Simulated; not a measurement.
# F12Cd2Ti2, a composed functional: a self-consistent calculation at fixed positions

Program: an electronic-structure code (development build), plane waves with its own PAW datasets. The cell is a slab in vacuum. It was generated, and needn't be a real material.

## Input

Lengths are in Å, energies in eV and positions fractional. Keys for the starting density, mixing and convergence are left out.

```yaml
crystal:
  lattice:
    - [5.167338, 0.0, 0.0]
    - [2.662937, -4.603967, 0.0]
    - [0.0, 0.0, 16.782304]
  atoms:
    - { symbol: F, position: [0.258868, 0.474167, 0.232551] }
    - { symbol: F, position: [0.596554, 0.804676, 0.494148] }
    - { symbol: F, position: [0.513766, 0.892854, 0.223697] }
    - { symbol: F, position: [0.864717, 0.181053, 0.491483] }
    - { symbol: F, position: [0.896265, 0.217964, 0.235242] }
    - { symbol: F, position: [0.263883, 0.529907, 0.491774] }
    - { symbol: F, position: [0.213403, 0.905135, 0.115091] }
    - { symbol: F, position: [0.54825, 0.222478, 0.387371] }
    - { symbol: F, position: [0.909349, 0.522457, 0.116103] }
    - { symbol: F, position: [0.271108, 0.852966, 0.383804] }
    - { symbol: F, position: [0.561435, 0.163092, 0.119971] }
    - { symbol: F, position: [0.885907, 0.490163, 0.392507] }
    - { symbol: Cd, position: [0.226278, 0.18479, 0.171881] }
    - { symbol: Cd, position: [0.588997, 0.497744, 0.445049] }
    - { symbol: Ti, position: [0.500609, 0.565077, 0.036265] }
    - { symbol: Ti, position: [0.884637, 0.849761, 0.308721] }
kpoints:
  mp_grid: { grid: [4, 4, 1], shift: [0.5, 0.5, 0.0] }
magnetization:
  spin_polarized: false
scf:
  occupations: { method: fermi_dirac }
  lower_state_search: "off"
hamiltonian:
  pseudopotentials: { kind: paw }
  xc: { exchange: slater, correlation: pbe }
basis:
  ecutwfc: 420
```

## Result

- Free energy: -30375.9338 eV per cell, -1898.4959 eV per atom (its zero depends on the PAW datasets)
- Energy extrapolated to zero smearing: -30375.5995 eV per cell
- Valence electrons: 148
- k-points at the start of the run: 8
- Spin: not polarised

Electrons near each atom are the smooth valence density's integral over a sphere (radii in Å: F 0.96, Cd 1.40, Ti 1.40). The spheres may overlap, only waves up to 11 Å⁻¹ are summed, and the values aren't ionic charges.

| Atom | Electrons |
|---|---|
| F 1 | 6.65 |
| F 2 | 6.63 |
| F 3 | 6.78 |
| F 4 | 6.71 |
| F 5 | 6.64 |
| F 6 | 6.66 |
| F 7 | 6.74 |
| F 8 | 6.67 |
| F 9 | 6.63 |
| F 10 | 6.57 |
| F 11 | 6.66 |
| F 12 | 6.73 |
| Cd 13 | 20.80 |
| Cd 14 | 21.14 |
| Ti 15 | 10.30 |
| Ti 16 | 10.09 |

Long-wave Fourier components of the smooth valence density, as the integral over the cell of the density times exp(-iG·r), in electrons:

| h k l | d, Å | Re | Im |
|---|---|---|---|
| 0 0 1 | 16.782 | -21.0 | -86.8 |
| 0 0 2 | 8.391 | 11.5 | -4.83 |
| 0 0 3 | 5.594 | -38.2 | -32.2 |
| 0 1 0 | 4.604 | -13.3 | -8.87 |
| 1 1 0 | 4.539 | 7.54 | -15.8 |
| 1 0 0 | 4.473 | -18.0 | -2.08 |
| 0 1 1 | 4.440 | 1.96 | -10.5 |
| 0 1 -1 | 4.440 | 23.4 | -2.79 |
| 1 1 1 | 4.382 | -22.4 | 5.60 |
| 1 1 -1 | 4.382 | -9.93 | -10.2 |
| 1 0 1 | 4.322 | -2.06 | -19.0 |
| 1 0 -1 | 4.322 | 14.1 | -20.9 |
| 0 0 4 | 4.196 | 1.69 | 28.7 |
| 0 1 2 | 4.036 | -42.1 | -2.05 |

This state isn't known to be the ground state.
